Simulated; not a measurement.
# La2S2O2Ag2, r2SCAN: a self-consistent calculation at fixed positions

Program: an electronic-structure code (development build), plane waves with its own PAW datasets. The cell is strained, with displaced atoms. It was generated, and needn't be a real material.

## Input

Lengths are in Å, energies in eV and positions fractional. Keys for the starting density, mixing and convergence are left out.

```yaml
crystal:
  lattice:
    - [4.050836, -0.016989, -0.054978]
    - [-0.016989, 3.956037, 0.066297]
    - [-0.122514, 0.147739, 8.905483]
  atoms:
    - { symbol: La, position: [0.246235, 0.276409, 0.156202] }
    - { symbol: La, position: [0.788857, 0.746113, 0.874348] }
    - { symbol: S, position: [0.285619, 0.266993, 0.679936] }
    - { symbol: S, position: [0.711873, 0.752176, 0.291713] }
    - { symbol: O, position: [0.719595, 0.261312, 0.993399] }
    - { symbol: O, position: [0.246419, 0.708328, 0.980903] }
    - { symbol: Ag, position: [0.772259, 0.215629, 0.483744] }
    - { symbol: Ag, position: [0.215167, 0.757771, 0.49956] }
kpoints:
  mp_grid: { grid: [5, 5, 2], shift: [0.0, 0.5, 0.5] }
magnetization:
  spin_polarized: false
scf:
  occupations: { method: fermi_dirac, width: 0.0657 }
  lower_state_search: "off"
hamiltonian:
  pseudopotentials: { kind: paw }
  xc: r2scan
basis:
  ecutwfc: 500
```

## Result

- Free energy: -30697.2338 eV per cell, -3837.1542 eV per atom (its zero depends on the PAW datasets)
- Energy extrapolated to zero smearing: -30697.2338 eV per cell
- Valence electrons: 84
- k-points at the start of the run: 25
- Spin: not polarised

Electrons near each atom are the smooth valence density's integral over a sphere (radii in Å: La 1.40, S 1.32, O 0.95, Ag 1.40). The spheres may overlap, only waves up to 11 Å⁻¹ are summed, and the values aren't ionic charges.

| Atom | Electrons |
|---|---|
| La 1 | 8.22 |
| La 2 | 8.52 |
| S 3 | 5.36 |
| S 4 | 5.43 |
| O 5 | 5.77 |
| O 6 | 5.81 |
| Ag 7 | 18.17 |
| Ag 8 | 18.19 |

Long-wave Fourier components of the smooth valence density, as its integral over the cell times exp(-iG·r), in electrons:

| h k l | d, Å | Re | Im |
|---|---|---|---|
| 0 0 1 | 8.899 | -15.9 | -2.36 |
| 0 0 2 | 4.450 | 32.6 | 4.39 |
| 1 0 0 | 4.050 | 4.27 | 0.00 |
| 0 1 0 | 3.954 | 0.72 | 0.31 |
| 1 0 -1 | 3.724 | -4.48 | 0.46 |
| 0 1 1 | 3.659 | -9.27 | 0.65 |
| 1 0 1 | 3.649 | -4.33 | 1.83 |
| 0 1 -1 | 3.570 | -2.47 | 1.07 |
| 1 0 -2 | 3.036 | 17.6 | -0.52 |
| 0 1 2 | 3.006 | -7.17 | 2.12 |
| 0 0 3 | 2.966 | -18.1 | 1.49 |
| 1 0 2 | 2.955 | -7.82 | 2.16 |
| 0 1 -2 | 2.908 | 10.9 | 0.11 |
| 1 -1 0 | 2.840 | -19.9 | 0.98 |

This state isn't known to be the ground state.
